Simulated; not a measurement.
# Ir2Ge8Li2, a composed functional: a self-consistent calculation at fixed positions

Program: an electronic-structure code (development build), plane waves with its own PAW datasets. The cell is a known structure type with other elements put in, then strained and with its atoms displaced. It was generated, and needn't be a real material.

## Input

Lengths are in Å, energies in eV and positions fractional. Keys for the starting density, mixing and convergence are left out.

```yaml
crystal:
  lattice:
    - [0.158993, 5.917784, -0.033917]
    - [5.850486, 0.158993, -0.087611]
    - [3.08007, 3.067552, -5.063344]
  atoms:
    - { symbol: Ir, position: [0.253054, 0.253777, 0.48902] }
    - { symbol: Ir, position: [0.775467, 0.727472, 0.482596] }
    - { symbol: Ge, position: [0.650541, 0.522729, 0.313062] }
    - { symbol: Ge, position: [0.499765, 0.95546, 0.282702] }
    - { symbol: Ge, position: [0.009634, 0.274216, 0.255555] }
    - { symbol: Ge, position: [0.211626, 0.734509, 0.282162] }
    - { symbol: Ge, position: [0.743044, 0.324157, 0.717136] }
    - { symbol: Ge, position: [0.926929, 0.730649, 0.77874] }
    - { symbol: Ge, position: [0.482194, 0.98075, 0.697161] }
    - { symbol: Ge, position: [0.289015, 0.472974, 0.73798] }
    - { symbol: Li, position: [0.980838, 0.98048, 0.010436] }
    - { symbol: Li, position: [0.500169, 0.482748, 0.982508] }
kpoints:
  mp_grid: { grid: [4, 4, 4], shift: [0.5, 0.5, 0.0] }
magnetization:
  spin_polarized: false
scf:
  occupations: { method: fermi_dirac }
  lower_state_search: "off"
hamiltonian:
  pseudopotentials: { kind: paw }
  xc:
    exchange: { pbe: { weight: 1.0, kappa: 1.002, mu: 0.1031 } }
    correlation: { pbe: { weight: 1.0, beta: 0.031 } }
basis:
  ecutwfc: 420
```

## Result

- Free energy: -57960.4099 eV per cell, -4830.0342 eV per atom (its zero depends on the PAW datasets)
- Energy extrapolated to zero smearing: -57960.3698 eV per cell
- Valence electrons: 152
- k-points at the start of the run: 32
- Spin: not polarised

Electrons near each atom are the smooth valence density's integral over a sphere (radii in Å: Ir 1.40, Ge 1.40, Li 1.40). The spheres may overlap, only waves up to 11 Å⁻¹ are summed, and the values aren't ionic charges.

| Atom | Electrons |
|---|---|
| Ir 1 | 16.36 |
| Ir 2 | 16.95 |
| Ge 3 | 13.77 |
| Ge 4 | 13.41 |
| Ge 5 | 13.06 |
| Ge 6 | 13.57 |
| Ge 7 | 13.77 |
| Ge 8 | 13.06 |
| Ge 9 | 13.22 |
| Ge 10 | 13.37 |
| Li 11 | 3.39 |
| Li 12 | 3.61 |

Long-wave Fourier components of the smooth valence density, as its integral over the cell times exp(-iG·r), in electrons:

| h k l | d, Å | Re | Im |
|---|---|---|---|
| 1 0 1 | 5.112 | 1.60 | -2.33 |
| 0 1 1 | 5.111 | 7.40 | -3.85 |
| 1 0 0 | 5.066 | -6.85 | 1.75 |
| 0 0 1 | 5.001 | -37.8 | -2.06 |
| 0 1 0 | 4.981 | -12.3 | 5.54 |
| 1 1 1 | 4.272 | -4.74 | 1.36 |
| 1 -1 0 | 4.048 | 1.17 | -5.08 |
| 1 1 2 | 3.296 | -12.6 | 4.42 |
| 1 1 0 | 3.202 | -20.3 | -4.80 |
| 1 -1 -1 | 3.167 | -19.0 | 2.50 |
| 1 -1 1 | 3.126 | -0.84 | 4.75 |
| 2 0 1 | 2.955 | -2.56 | -7.33 |
| 0 1 2 | 2.933 | -6.30 | -10.8 |
| 0 2 1 | 2.921 | 8.21 | 7.21 |

This state isn't known to be the ground state.
